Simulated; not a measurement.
# Mg4Si2O8, r2SCAN: a self-consistent calculation at fixed positions

Program: an electronic-structure code (development build), plane waves with its own PAW datasets. The cell is a known structure type with other elements put in, then strained and with its atoms displaced. It was generated, and needn't be a real material.

## Input

Lengths are in Å, energies in eV and positions fractional. Keys for the starting density, mixing and convergence are left out.

```yaml
crystal:
  lattice:
    - [0.041063, 4.149997, 3.989098]
    - [3.955054, 0.07989, 3.950271]
    - [3.962033, 4.118149, 0.072911]
  atoms:
    - { symbol: Mg, position: [0.040791, 0.964936, 0.002291] }
    - { symbol: Mg, position: [0.519095, 0.979959, 0.008404] }
    - { symbol: Mg, position: [0.018081, 0.023307, 0.487635] }
    - { symbol: Mg, position: [0.014638, 0.497537, 0.976979] }
    - { symbol: Si, position: [0.59635, 0.622952, 0.664211] }
    - { symbol: Si, position: [0.402006, 0.359888, 0.383565] }
    - { symbol: O, position: [0.742479, 0.756546, 0.25482] }
    - { symbol: O, position: [0.205952, 0.758689, 0.250696] }
    - { symbol: O, position: [0.753019, 0.734276, 0.70023] }
    - { symbol: O, position: [0.802664, 0.204268, 0.255991] }
    - { symbol: O, position: [0.756129, 0.240864, 0.760743] }
    - { symbol: O, position: [0.290991, 0.27108, 0.71657] }
    - { symbol: O, position: [0.230621, 0.794202, 0.737963] }
    - { symbol: O, position: [0.259136, 0.264124, 0.260153] }
kpoints:
  mp_grid: { grid: [4, 4, 4], shift: [0.0, 0.0, 0.0] }
magnetization:
  spin_polarized: false
scf:
  occupations: { method: fermi_dirac }
  lower_state_search: "off"
hamiltonian:
  pseudopotentials: { kind: paw }
  xc: r2scan
basis:
  ecutwfc: 500
```

## Result

- Free energy: -13548.3914 eV per cell, -967.7422 eV per atom (its zero depends on the PAW datasets)
- Energy extrapolated to zero smearing: -13548.3914 eV per cell
- Valence electrons: 96
- k-points at the start of the run: 36
- Spin: not polarised

Electrons near each atom are the smooth valence density's integral over a sphere (radii in Å: Mg 1.40, Si 1.40, O 0.95). The spheres may overlap, only waves up to 11 Å⁻¹ are summed, and the values aren't ionic charges.

| Atom | Electrons |
|---|---|
| Mg 1 | 11.27 |
| Mg 2 | 9.95 |
| Mg 3 | 10.72 |
| Mg 4 | 9.92 |
| Si 5 | 6.54 |
| Si 6 | 5.92 |
| O 7 | 5.85 |
| O 8 | 5.90 |
| O 9 | 6.03 |
| O 10 | 5.89 |
| O 11 | 5.90 |
| O 12 | 6.02 |
| O 13 | 6.00 |
| O 14 | 5.91 |

Long-wave Fourier components of the smooth valence density, as the integral over the cell of the density times exp(-iG·r), in electrons:

| h k l | d, Å | Re | Im |
|---|---|---|---|
| 1 1 1 | 4.677 | -9.76 | 1.26 |
| 1 0 0 | 4.613 | 15.3 | -2.58 |
| 0 0 1 | 4.565 | 10.3 | -0.17 |
| 0 1 0 | 4.556 | 15.6 | 1.43 |
| 1 0 1 | 4.093 | 0.09 | -2.91 |
| 0 1 1 | 3.938 | 0.35 | -0.35 |
| 1 1 0 | 3.932 | 0.43 | 0.73 |
| 2 1 1 | 2.876 | -1.34 | -2.01 |
| 1 1 2 | 2.854 | -2.17 | 0.19 |
| 1 -1 0 | 2.821 | 2.02 | -1.30 |
| 0 1 -1 | 2.797 | 0.89 | 5.69 |
| 1 2 1 | 2.794 | -1.22 | 7.40 |
| 1 0 -1 | 2.771 | 1.19 | 1.43 |
| 2 1 2 | 2.479 | 3.67 | -6.51 |

This state isn't known to be the ground state.
